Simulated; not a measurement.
# Ni4W, r2SCAN: a self-consistent calculation at fixed positions

Program: an electronic-structure code (development build), plane waves with its own PAW datasets. The cell is strained, with displaced atoms. It was generated, and needn't be a real material.

## Input

Lengths are in Å, energies in eV and positions fractional. Keys for the starting density, mixing and convergence are left out.

```yaml
crystal:
  lattice:
    - [0.036498, 0.001282, 3.545557]
    - [2.816116, -2.886805, 1.801175]
    - [2.731034, 2.838221, -1.742314]
  atoms:
    - { symbol: Ni, position: [0.428717, 0.7971, 0.604107] }
    - { symbol: Ni, position: [0.211002, 0.383482, 0.808724] }
    - { symbol: Ni, position: [0.602281, 0.211178, 0.394926] }
    - { symbol: Ni, position: [0.772092, 0.627095, 0.207102] }
    - { symbol: W, position: [0.99444, 0.007095, 0.01203] }
kpoints:
  mp_grid: { grid: [6, 5, 5], shift: [0.0, 0.5, 0.5] }
magnetization:
  spin_polarized: false
scf:
  occupations: { method: fermi_dirac }
  lower_state_search: "off"
hamiltonian:
  pseudopotentials: { kind: paw }
  xc: r2scan
basis:
  ecutwfc: 500
```

## Result

- Free energy: -33778.6057 eV per cell, -6755.7211 eV per atom (its zero depends on the PAW datasets)
- Energy extrapolated to zero smearing: -33778.5385 eV per cell
- Valence electrons: 86
- k-points at the start of the run: 76
- Spin: not polarised

Electrons near each atom are the smooth valence density's integral over a sphere (radii in Å: Ni 1.38, W 1.40). The spheres may overlap, only waves up to 11 Å⁻¹ are summed, and the values aren't ionic charges.

| Atom | Electrons |
|---|---|
| Ni 1 | 18.25 |
| Ni 2 | 18.21 |
| Ni 3 | 18.28 |
| Ni 4 | 18.27 |
| W 5 | 12.77 |

Long-wave Fourier components of the smooth valence density, as the integral over the cell of the density times exp(-iG·r), in electrons:

| h k l | d, Å | Re | Im |
|---|---|---|---|
| 0 1 0 | 4.018 | -4.31 | 0.09 |
| 0 0 1 | 3.950 | -5.10 | -1.27 |
| 1 1 0 | 3.016 | -7.65 | -1.44 |
| 1 0 0 | 3.015 | -10.8 | 2.82 |
| 1 1 -1 | 3.013 | -6.57 | 3.82 |
| 1 0 -1 | 2.959 | -6.69 | -2.61 |
| 0 1 -1 | 2.863 | -6.64 | -0.47 |
| 0 1 1 | 2.773 | -3.14 | -1.27 |
| 1 2 -1 | 2.085 | -2.83 | 3.07 |
| 1 2 0 | 2.068 | 46.6 | -3.71 |
| 1 -1 0 | 2.068 | 0.14 | 2.47 |
| 1 0 1 | 2.067 | 46.7 | -2.11 |
| 1 1 1 | 2.050 | -5.18 | -0.80 |
| 1 1 -2 | 2.047 | 46.3 | 0.35 |

This state isn't known to be the ground state. Spin polarisation was switched off, and a magnetic state may lie much lower.
